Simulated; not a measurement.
# K4Se8Nb4, PBE: a self-consistent calculation at fixed positions

Program: an electronic-structure code (development build), plane waves with its own PAW datasets. The cell is a slab in vacuum. It was generated, and needn't be a real material.

## Input

Lengths are in Å, energies in eV and positions fractional. Keys for the starting density, mixing and convergence are left out.

```yaml
crystal:
  lattice:
    - [3.440864, 0.0, 0.0]
    - [-1.020211, -17.66848, 0.0]
    - [0.0, 0.0, 20.44397419]
  atoms:
    - { symbol: K, position: [0.920495, 0.9946, 0.37422361] }
    - { symbol: K, position: [0.459516, 0.022486, 0.50913514] }
    - { symbol: K, position: [0.765096, 0.526557, 0.44962832] }
    - { symbol: K, position: [0.201282, 0.542806, 0.58673587] }
    - { symbol: Se, position: [0.069837, 0.164015, 0.44959065] }
    - { symbol: Se, position: [0.474808, 0.191704, 0.59910384] }
    - { symbol: Se, position: [0.277842, 0.675382, 0.47794468] }
    - { symbol: Se, position: [0.760467, 0.700128, 0.61878934] }
    - { symbol: Se, position: [0.086407, 0.358107, 0.41655946] }
    - { symbol: Se, position: [0.639306, 0.383967, 0.56082787] }
    - { symbol: Se, position: [0.252061, 0.85911, 0.43150016] }
    - { symbol: Se, position: [0.846047, 0.902158, 0.59012623] }
    - { symbol: Nb, position: [0.535149, 0.258202, 0.48279649] }
    - { symbol: Nb, position: [0.063851, 0.298346, 0.62577639] }
    - { symbol: Nb, position: [0.863363, 0.77005, 0.39601096] }
    - { symbol: Nb, position: [0.342721, 0.788151, 0.54865938] }
kpoints:
  mp_grid: { grid: [5, 1, 1], shift: [0.0, 0.0, 0.0] }
magnetization:
  spin_polarized: false
scf:
  occupations: { method: fermi_dirac }
hamiltonian:
  pseudopotentials: { kind: paw }
  xc: pbe
basis:
  ecutwfc: 420
efield:
  axis: 3
  dipole_correction: true
  amplitude: 0.083
```

## Result

- Free energy: -68117.7043 eV per cell, -4257.3565 eV per atom (its zero depends on the PAW datasets)
- Energy extrapolated to zero smearing: -68117.5330 eV per cell
- Valence electrons: 216
- k-points at the start of the run: 3
- Spin: not polarised

Electrons near each atom are the smooth valence density's integral over a sphere (radii in Å: K 1.40, Se 1.40, Nb 1.40). The spheres may overlap, only waves up to 11 Å⁻¹ are summed, and the values aren't ionic charges.

| Atom | Electrons |
|---|---|
| K 1 | 7.86 |
| K 2 | 7.89 |
| K 3 | 7.86 |
| K 4 | 7.86 |
| Se 5 | 15.24 |
| Se 6 | 15.12 |
| Se 7 | 15.11 |
| Se 8 | 14.96 |
| Se 9 | 14.90 |
| Se 10 | 15.10 |
| Se 11 | 15.52 |
| Se 12 | 14.94 |
| Nb 13 | 11.28 |
| Nb 14 | 11.24 |
| Nb 15 | 11.47 |
| Nb 16 | 11.17 |

Long-wave Fourier components of the smooth valence density, as its integral over the cell times exp(-iG·r), in electrons:

| h k l | d, Å | Re | Im |
|---|---|---|---|
| 0 0 1 | 20.444 | -187 | 12.6 |
| 0 1 0 | 17.669 | 3.51 | 2.37 |
| 0 1 1 | 13.368 | 2.22 | -9.39 |
| 0 1 -1 | 13.368 | -6.90 | 6.51 |
| 0 0 2 | 10.222 | 113 | -16.1 |
| 0 1 2 | 8.848 | -5.81 | 9.64 |
| 0 1 -2 | 8.848 | 5.04 | -11.2 |
| 0 2 0 | 8.834 | -52.6 | 22.6 |
| 0 2 1 | 8.110 | 48.2 | -29.2 |
| 0 2 -1 | 8.110 | 40.4 | -7.49 |
| 0 0 3 | 6.815 | -28.2 | 6.98 |
| 0 2 2 | 6.684 | -28.1 | 19.6 |
| 0 2 -2 | 6.684 | -19.7 | -5.09 |
| 0 1 3 | 6.358 | 4.98 | -3.36 |

This state isn't known to be the ground state.
